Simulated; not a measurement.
# Co2BeGa, PBE: a self-consistent calculation at fixed positions

Program: an electronic-structure code (development build), plane waves with its own PAW datasets. The cell is a known structure type with other elements put in, then strained and with its atoms displaced. It was generated, and needn't be a real material.

## Input

Lengths are in Å, energies in eV and positions fractional. Keys for the starting density, mixing and convergence are left out.

```yaml
crystal:
  lattice:
    - [0.039947, 2.846982, 2.892169]
    - [2.85832, 0.064201, 2.867915]
    - [2.878187, 2.842596, 0.044334]
  atoms:
    - { symbol: Co, position: [0.255001, 0.256981, 0.247985] }
    - { symbol: Co, position: [0.755086, 0.751859, 0.751108] }
    - { symbol: Be, position: [0.989647, 0.994376, 0.016847] }
    - { symbol: Ga, position: [0.481409, 0.502143, 0.509338] }
kpoints:
  mp_grid: { grid: [6, 6, 6], shift: [0.5, 0.0, 0.5] }
magnetization:
  spin_polarized: false
scf:
  occupations: { method: fermi_dirac }
  lower_state_search: "off"
hamiltonian:
  pseudopotentials: { kind: paw }
  xc: pbe
basis:
  ecutwfc: 420
```

## Result

- Free energy: -14128.9447 eV per cell, -3532.2362 eV per atom (its zero depends on the PAW datasets)
- Energy extrapolated to zero smearing: -14128.9014 eV per cell
- Valence electrons: 49
- k-points at the start of the run: 108
- Spin: not polarised

Electrons near each atom are the smooth valence density's integral over a sphere (radii in Å: Co 1.39, Be 1.31, Ga 1.40). The spheres may overlap, only waves up to 11 Å⁻¹ are summed, and the values aren't ionic charges.

| Atom | Electrons |
|---|---|
| Co 1 | 16.76 |
| Co 2 | 16.76 |
| Be 3 | 1.97 |
| Ga 4 | 12.49 |

Long-wave Fourier components of the smooth valence density, as its integral over the cell times exp(-iG·r), in electrons:

| h k l | d, Å | Re | Im |
|---|---|---|---|
| 1 1 1 | 3.336 | -8.70 | -0.44 |
| 1 0 0 | 3.274 | -8.73 | -1.06 |
| 0 0 1 | 3.267 | -8.53 | 0.48 |
| 0 1 0 | 3.236 | -9.20 | 0.17 |
| 1 1 0 | 2.857 | -15.3 | 2.46 |
| 0 1 1 | 2.848 | -15.2 | -0.07 |
| 1 0 1 | 2.812 | -15.1 | 1.20 |
| 2 1 1 | 2.029 | 26.2 | -0.57 |
| 1 2 1 | 2.024 | 26.2 | -1.40 |
| 1 1 2 | 2.022 | 26.3 | -1.14 |
| 1 0 -1 | 2.010 | 26.0 | 0.56 |
| 0 1 -1 | 1.980 | 25.8 | -0.26 |
| 1 -1 0 | 1.980 | 25.7 | 0.82 |
| 2 2 1 | 1.738 | -6.49 | -0.87 |

This state isn't known to be the ground state.
